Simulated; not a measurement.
# K2MnSe2O6, r2SCAN: a self-consistent calculation at fixed positions

Program: an electronic-structure code (development build), plane waves with its own PAW datasets. The cell is a slab in vacuum. It was generated, and needn't be a real material.

## Input

Lengths are in Å, energies in eV and positions fractional. Keys for the starting density, mixing and convergence are left out.

```yaml
crystal:
  lattice:
    - [6.935704, 0.0, 0.0]
    - [-2.198284, -5.00614, 0.0]
    - [0.0, 0.0, 20.4675822]
  atoms:
    - { symbol: K, position: [0.477889, 0.465298, 0.54404093] }
    - { symbol: K, position: [0.362454, 0.91999, 0.45562342] }
    - { symbol: Mn, position: [0.924599, 0.202695, 0.50118007] }
    - { symbol: Se, position: [0.860265, 0.677695, 0.41529087] }
    - { symbol: Se, position: [0.978641, 0.711697, 0.58470913] }
    - { symbol: O, position: [0.733297, 0.372379, 0.44220427] }
    - { symbol: O, position: [0.73166, 0.850401, 0.44220228] }
    - { symbol: O, position: [0.648934, 0.049543, 0.56360006] }
    - { symbol: O, position: [0.10789, 0.019206, 0.55636608] }
    - { symbol: O, position: [0.192511, 0.346759, 0.43817122] }
    - { symbol: O, position: [0.111846, 0.544992, 0.55545951] }
kpoints:
  mp_grid: { grid: [3, 4, 1], shift: [0.0, 0.5, 0.0] }
magnetization:
  spin_polarized: false
scf:
  occupations: { method: fermi_dirac }
  lower_state_search: "off"
hamiltonian:
  pseudopotentials: { kind: paw }
  xc: r2scan
efield:
  axis: 3
  dipole_correction: true
basis:
  ecutwfc: 500
```

## Result

- Free energy: -21348.4556 eV per cell, -1940.7687 eV per atom (its zero depends on the PAW datasets)
- Energy extrapolated to zero smearing: -21348.2529 eV per cell
- Valence electrons: 101
- k-points at the start of the run: 6
- Spin: not polarised

Electrons near each atom are the smooth valence density's integral over a sphere (radii in Å: K 1.40, Mn 1.40, Se 1.40, O 0.95). The spheres may overlap, only waves up to 11 Å⁻¹ are summed, and the values aren't ionic charges.

| Atom | Electrons |
|---|---|
| K 1 | 7.84 |
| K 2 | 7.84 |
| Mn 3 | 14.11 |
| Se 4 | 16.55 |
| Se 5 | 16.40 |
| O 6 | 5.78 |
| O 7 | 5.79 |
| O 8 | 5.40 |
| O 9 | 5.76 |
| O 10 | 5.41 |
| O 11 | 5.79 |

Long-wave Fourier components of the smooth valence density, as its integral over the cell times exp(-iG·r), in electrons:

| h k l | d, Å | Re | Im |
|---|---|---|---|
| 0 0 1 | 20.468 | -92.6 | 0.03 |
| 0 0 2 | 10.234 | 69.6 | -0.07 |
| 0 0 3 | 6.822 | -38.7 | 0.15 |
| 1 0 0 | 6.350 | 28.9 | 15.5 |
| 1 0 1 | 6.065 | -19.8 | -10.4 |
| 1 0 -1 | 6.065 | -31.4 | -16.9 |
| 1 0 2 | 5.396 | 6.98 | 3.03 |
| 1 0 -2 | 5.396 | 27.0 | 14.3 |
| 0 0 4 | 5.117 | 7.69 | -0.28 |
| 1 -1 0 | 5.038 | 1.06 | -9.31 |
| 0 1 0 | 5.006 | -4.30 | 9.79 |
| 1 -1 1 | 4.892 | -0.07 | 2.98 |
| 1 -1 -1 | 4.892 | -1.09 | 9.28 |
| 0 1 1 | 4.863 | 2.86 | -5.07 |

This state isn't known to be the ground state.
